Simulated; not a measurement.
# Ba2F12Rh2, PBEsol +U: a self-consistent calculation at fixed positions

Program: an electronic-structure code (development build), plane waves with its own PAW datasets. The cell is a known structure type with other elements put in, at an estimated volume. It was generated, and needn't be a real material.

## Input

Lengths are in Å, energies in eV and positions fractional. Keys for the starting density, mixing and convergence are left out.

```yaml
crystal:
  lattice:
    - [3.67040219, 2.11910669, 2.38315718]
    - [-7.34080437, 4.23821338, 4.76631435]
    - [0.0, -4.23821238, 2.38315718]
  atoms:
    - { symbol: Ba, position: [0.5, 0.25, 0.5], spin: 0.0 }
    - { symbol: Ba, position: [0.5, 0.75, 0.5], spin: 0.0 }
    - { symbol: F, position: [0.26, 0.4485, 0.26], spin: 0.0 }
    - { symbol: F, position: [0.26, 0.9485, 0.26], spin: 0.0 }
    - { symbol: F, position: [0.26, 0.13, 0.897], spin: 0.0 }
    - { symbol: F, position: [0.26, 0.63, 0.897], spin: 0.0 }
    - { symbol: F, position: [0.897, 0.13, 0.26], spin: 0.0 }
    - { symbol: F, position: [0.897, 0.63, 0.26], spin: 0.0 }
    - { symbol: F, position: [0.74, 0.0515, 0.74], spin: 0.0 }
    - { symbol: F, position: [0.74, 0.5515, 0.74], spin: 0.0 }
    - { symbol: F, position: [0.103, 0.37, 0.74], spin: 0.0 }
    - { symbol: F, position: [0.103, 0.87, 0.74], spin: 0.0 }
    - { symbol: F, position: [0.74, 0.37, 0.103], spin: 0.0 }
    - { symbol: F, position: [0.74, 0.87, 0.103], spin: 0.0 }
    - { symbol: Rh, position: [0.0, 0.0, 0.0], spin: 1.0 }
    - { symbol: Rh, position: [0.0, 0.5, 0.0], spin: -1.0 }
kpoints:
  mp_grid: { grid: [4, 2, 4], shift: [0.0, 0.0, 0.0] }
magnetization:
  spin_polarized: true
scf:
  occupations: { method: fermi_dirac }
hamiltonian:
  pseudopotentials: { kind: paw }
  xc: pbesol
  hubbard:
    projectors: all-electron-ortho-atomic
    sites: [{ species: Rh, l: d, u_eff: 2.47 }]
basis:
  ecutwfc: 420
```

## Result

- Free energy: -34009.5084 eV per cell, -2125.5943 eV per atom (its zero depends on the PAW datasets)
- Energy extrapolated to zero smearing: -34009.4858 eV per cell
- Valence electrons: 138
- k-points at the start of the run: 14
- Spin: collinear
- Total spin moment of the cell: about 0.0 μB

Electrons near each atom are the smooth valence density's integral over a sphere (radii in Å: Ba 1.40, F 0.96, Rh 1.40). The spheres may overlap, only waves up to 11 Å⁻¹ are summed, and the values aren't ionic charges. The spin moments are the program's own, from other spheres that don't overlap.

| Atom | Electrons | Spin moment, μB |
|---|---|---|
| Ba 1 | 7.30 | 0.00 |
| Ba 2 | 7.30 | 0.00 |
| F 3 | 6.76 | -0.03 |
| F 4 | 6.76 | 0.03 |
| F 5 | 6.75 | 0.05 |
| F 6 | 6.75 | -0.05 |
| F 7 | 6.75 | 0.05 |
| F 8 | 6.75 | -0.05 |
| F 9 | 6.76 | 0.03 |
| F 10 | 6.76 | -0.03 |
| F 11 | 6.75 | -0.05 |
| F 12 | 6.75 | 0.05 |
| F 13 | 6.75 | -0.05 |
| F 14 | 6.75 | 0.05 |
| Rh 15 | 18.04 | 0.51 |
| Rh 16 | 18.04 | -0.51 |

Long-wave Fourier components of the smooth valence density, as its integral over the cell times exp(-iG·r), in electrons:

| h k l | d, Å | Re | Im |
|---|---|---|---|
| 0 2 0 | 4.751 | 32.1 | 0.00 |
| 0 0 1 | 4.751 | 32.0 | 0.00 |
| 1 0 0 | 4.751 | 32.0 | 0.00 |
| 0 2 -1 | 3.670 | 25.9 | 0.00 |
| 1 -2 0 | 3.670 | 25.9 | 0.00 |
| 1 0 -1 | 3.670 | 25.9 | 0.00 |
| 1 0 1 | 3.116 | 31.0 | 0.00 |
| 0 2 1 | 3.116 | 31.2 | 0.00 |
| 1 2 0 | 3.116 | 31.2 | 0.00 |
| 1 -2 1 | 2.905 | 32.5 | 0.00 |
| 1 2 -1 | 2.905 | 32.7 | 0.00 |
| 1 -2 -1 | 2.905 | 32.7 | 0.00 |
| 1 2 1 | 2.383 | -36.2 | 0.00 |
| 0 4 0 | 2.375 | -11.2 | 0.00 |

This state isn't known to be the ground state.
